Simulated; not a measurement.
# MoK3O8, r2SCAN: a self-consistent calculation at fixed positions

Program: an electronic-structure code (development build), plane waves with its own PAW datasets. The cell is a known structure type with other elements put in, at an estimated volume. It was generated, and needn't be a real material.

## Input

Lengths are in Å, energies in eV and positions fractional. Keys for the starting density, mixing and convergence are left out.

```yaml
crystal:
  lattice:
    - [-3.409183, 3.409183, 3.857154]
    - [3.409183, -3.409183, 3.857154]
    - [3.409183, 3.409183, -3.857154]
  atoms:
    - { symbol: Mo, position: [0.0, 0.0, 0.0] }
    - { symbol: K, position: [0.5, 0.5, 0.0] }
    - { symbol: K, position: [0.75, 0.25, 0.5] }
    - { symbol: K, position: [0.25, 0.75, 0.5] }
    - { symbol: O, position: [0.31733, 0.31733, 0.26966] }
    - { symbol: O, position: [0.68267, 0.95233, 0.0] }
    - { symbol: O, position: [0.04767, 0.04767, 0.73034] }
    - { symbol: O, position: [0.95233, 0.68267, 0.0] }
    - { symbol: O, position: [0.21971, 0.21971, 0.41322] }
    - { symbol: O, position: [0.78029, 0.19351, 0.0] }
    - { symbol: O, position: [0.80649, 0.80649, 0.58678] }
    - { symbol: O, position: [0.19351, 0.78029, 0.0] }
kpoints:
  mp_grid: { grid: [4, 4, 4], shift: [0.0, 0.0, 0.0] }
magnetization:
  spin_polarized: false
scf:
  occupations: { method: fermi_dirac }
  lower_state_search: "off"
hamiltonian:
  pseudopotentials: { kind: paw }
  xc: r2scan
basis:
  ecutwfc: 500
```

## Result

- Free energy: -14137.7056 eV per cell, -1178.1421 eV per atom (its zero depends on the PAW datasets)
- Energy extrapolated to zero smearing: -14137.6408 eV per cell
- Valence electrons: 89
- k-points at the start of the run: 13
- Spin: not polarised

Electrons near each atom are the smooth valence density's integral over a sphere (radii in Å: Mo 1.40, K 1.40, O 0.95). The spheres may overlap, only waves up to 11 Å⁻¹ are summed, and the values aren't ionic charges.

| Atom | Electrons |
|---|---|
| Mo 1 | 14.10 |
| K 2 | 7.84 |
| K 3 | 7.85 |
| K 4 | 7.85 |
| O 5 | 5.76 |
| O 6 | 5.76 |
| O 7 | 5.76 |
| O 8 | 5.76 |
| O 9 | 5.71 |
| O 10 | 5.71 |
| O 11 | 5.71 |
| O 12 | 5.71 |

Long-wave Fourier components of the smooth valence density, as its integral over the cell times exp(-iG·r), in electrons:

| h k l | d, Å | Re | Im |
|---|---|---|---|
| 0 1 0 | 5.109 | 15.6 | 0.00 |
| 0 1 -1 | 5.109 | 15.6 | 0.00 |
| 1 0 0 | 5.109 | 15.6 | 0.00 |
| 1 0 -1 | 5.109 | 15.6 | 0.00 |
| 0 0 1 | 4.821 | 14.6 | 0.00 |
| 1 -1 0 | 4.821 | 14.6 | 0.00 |
| 1 1 -1 | 3.857 | 9.71 | 0.00 |
| 1 -1 -1 | 3.409 | 6.77 | 0.00 |
| 1 -1 1 | 3.409 | 6.77 | 0.00 |
| 1 1 -2 | 3.012 | 18.9 | 9.82 |
| 2 0 -1 | 3.012 | 18.9 | -9.82 |
| 0 2 -1 | 3.012 | 18.9 | -9.82 |
| 1 1 0 | 3.012 | 18.9 | 9.82 |
| 0 1 1 | 2.836 | -2.05 | 12.1 |

This state isn't known to be the ground state.
